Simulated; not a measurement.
# Au4Zr4S4, a composed functional: a self-consistent calculation at fixed positions

Program: an electronic-structure code (development build), plane waves with its own PAW datasets. The cell is a known structure type with other elements put in, at an estimated volume. It was generated, and needn't be a real material.

## Input

Lengths are in Å, energies in eV and positions fractional. Keys for the starting density, mixing and convergence are left out.

```yaml
crystal:
  lattice:
    - [6.992815, 0.0, 0.0]
    - [0.0, 4.175041, 0.0]
    - [0.0, 0.0, 8.050124]
  atoms:
    - { symbol: Au, position: [0.14473, 0.25, 0.06331] }
    - { symbol: Au, position: [0.35527, 0.75, 0.56331] }
    - { symbol: Au, position: [0.64473, 0.25, 0.43669] }
    - { symbol: Au, position: [0.85527, 0.75, 0.93669] }
    - { symbol: Zr, position: [0.02709, 0.25, 0.68275] }
    - { symbol: Zr, position: [0.47291, 0.75, 0.18275] }
    - { symbol: Zr, position: [0.52709, 0.25, 0.81725] }
    - { symbol: Zr, position: [0.97291, 0.75, 0.31725] }
    - { symbol: S, position: [0.25502, 0.25, 0.3786] }
    - { symbol: S, position: [0.24498, 0.75, 0.8786] }
    - { symbol: S, position: [0.75502, 0.25, 0.1214] }
    - { symbol: S, position: [0.74498, 0.75, 0.6214] }
kpoints:
  mp_grid: { grid: [3, 4, 3], shift: [0.0, 0.5, 0.5] }
magnetization:
  spin_polarized: false
scf:
  occupations: { method: fermi_dirac }
  lower_state_search: "off"
hamiltonian:
  pseudopotentials: { kind: paw }
  xc:
    exchange: { pbe: { weight: 1.0, kappa: 0.543, mu: 0.2767 } }
    correlation: { pbe: { weight: 1.0, beta: 0.0629 } }
basis:
  ecutwfc: 420
```

## Result

- Free energy: -73373.6435 eV per cell, -6114.4703 eV per atom (its zero depends on the PAW datasets)
- Energy extrapolated to zero smearing: -73373.4851 eV per cell
- Valence electrons: 148
- k-points at the start of the run: 8
- Spin: not polarised

Electrons near each atom are the smooth valence density's integral over a sphere (radii in Å: Au 1.40, Zr 1.40, S 1.32). The spheres may overlap, only waves up to 11 Å⁻¹ are summed, and the values aren't ionic charges.

| Atom | Electrons |
|---|---|
| Au 1 | 17.89 |
| Au 2 | 17.89 |
| Au 3 | 17.89 |
| Au 4 | 17.89 |
| Zr 5 | 9.80 |
| Zr 6 | 9.80 |
| Zr 7 | 9.80 |
| Zr 8 | 9.80 |
| S 9 | 5.33 |
| S 10 | 5.33 |
| S 11 | 5.33 |
| S 12 | 5.33 |

Long-wave Fourier components of the smooth valence density, as its integral over the cell times exp(-iG·r), in electrons:

| h k l | d, Å | Re | Im |
|---|---|---|---|
| 1 0 1 | 5.279 | 22.0 | 0.00 |
| 1 0 -1 | 5.279 | 22.0 | 0.00 |
| 0 0 2 | 4.025 | 20.3 | 0.00 |
| 0 1 1 | 3.706 | -4.35 | 0.00 |
| 0 1 -1 | 3.706 | 4.35 | 0.00 |
| 2 0 0 | 3.496 | -0.08 | 0.00 |
| 1 0 2 | 3.488 | -20.4 | 0.00 |
| 1 0 -2 | 3.488 | 20.4 | 0.00 |
| 1 1 1 | 3.275 | -26.3 | 0.00 |
| 1 1 -1 | 3.275 | -26.3 | 0.00 |
| 1 -1 1 | 3.275 | 26.3 | 0.00 |
| 1 -1 -1 | 3.275 | 26.3 | 0.00 |
| 2 0 1 | 3.207 | -10.6 | 0.00 |
| 2 0 -1 | 3.207 | 10.6 | 0.00 |

This state isn't known to be the ground state.
